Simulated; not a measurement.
# F8Co3Cs3, PBE: a self-consistent calculation at fixed positions

Program: an electronic-structure code (development build), plane waves with its own PAW datasets. The cell is a crystal's, with a point defect. It was generated, and needn't be a real material.

## Input

Lengths are in Å, energies in eV and positions fractional. Keys for the starting density, mixing and convergence are left out.

```yaml
crystal:
  lattice:
    - [3.202284, 5.491878, -0.017627]
    - [-3.158608, 5.466662, -0.107023]
    - [-3.064393, 1.726245, 7.611715]
  atoms:
    - { symbol: F, position: [0.756719, 0.994857, 0.706647] }
    - { symbol: F, position: [0.275592, 0.034976, 0.667398] }
    - { symbol: F, position: [0.731167, 0.622609, 0.691312] }
    - { symbol: F, position: [0.703287, 0.980934, 0.307132] }
    - { symbol: F, position: [0.279037, 0.965557, 0.296145] }
    - { symbol: Co, position: [0.519747, 0.976323, 0.513647] }
    - { symbol: Cs, position: [0.951571, 0.002301, 0.023353] }
    - { symbol: F, position: [0.497846, 0.480818, 0.006588] }
    - { symbol: F, position: [0.985711, 0.513031, 0.99545] }
    - { symbol: F, position: [0.456155, 0.05492, 0.994232] }
    - { symbol: Co, position: [0.387711, 0.229628, 0.139969] }
    - { symbol: Co, position: [0.639108, 0.729338, 0.843793] }
    - { symbol: Cs, position: [0.203927, 0.591842, 0.635936] }
    - { symbol: Cs, position: [0.777611, 0.447549, 0.3714] }
kpoints:
  mp_grid: { grid: [4, 4, 3], shift: [0.0, 0.0, 0.5] }
magnetization:
  spin_polarized: false
scf:
  occupations: { method: fermi_dirac }
  lower_state_search: "off"
hamiltonian:
  pseudopotentials: { kind: paw }
  xc: pbe
basis:
  ecutwfc: 420
```

## Result

- Free energy: -38858.2973 eV per cell, -2775.5927 eV per atom (its zero depends on the PAW datasets)
- Energy extrapolated to zero smearing: -38858.0308 eV per cell
- Valence electrons: 134
- k-points at the start of the run: 26
- Spin: not polarised

Electrons near each atom are the smooth valence density's integral over a sphere (radii in Å: F 0.96, Co 1.39, Cs 1.40). The spheres may overlap, only waves up to 11 Å⁻¹ are summed, and the values aren't ionic charges.

| Atom | Electrons |
|---|---|
| F 1 | 6.65 |
| F 2 | 6.67 |
| F 3 | 6.87 |
| F 4 | 6.69 |
| F 5 | 6.64 |
| Co 6 | 16.49 |
| Cs 7 | 6.72 |
| F 8 | 6.66 |
| F 9 | 6.66 |
| F 10 | 6.70 |
| Co 11 | 16.70 |
| Co 12 | 17.28 |
| Cs 13 | 6.71 |
| Cs 14 | 6.68 |

Long-wave Fourier components of the smooth valence density, as its integral over the cell times exp(-iG·r), in electrons:

| h k l | d, Å | Re | Im |
|---|---|---|---|
| 0 0 1 | 7.673 | 9.02 | 7.57 |
| 1 0 0 | 5.384 | -38.6 | 10.7 |
| 1 1 0 | 5.357 | -43.3 | -3.72 |
| 0 1 1 | 5.288 | -44.8 | -15.3 |
| 0 1 0 | 5.018 | 24.6 | 6.32 |
| 1 0 -1 | 4.952 | 16.9 | -3.74 |
| 1 1 1 | 4.903 | 14.7 | 1.20 |
| 1 1 -1 | 4.014 | -9.85 | 11.4 |
| 1 0 1 | 4.010 | -14.9 | -1.71 |
| 0 1 2 | 3.899 | -23.3 | -12.7 |
| 0 0 2 | 3.837 | 5.05 | -9.28 |
| 0 1 -1 | 3.589 | 7.96 | -1.42 |
| 1 0 -2 | 3.513 | 16.2 | -8.75 |
| 1 1 2 | 3.485 | 15.5 | 9.26 |

This state isn't known to be the ground state.
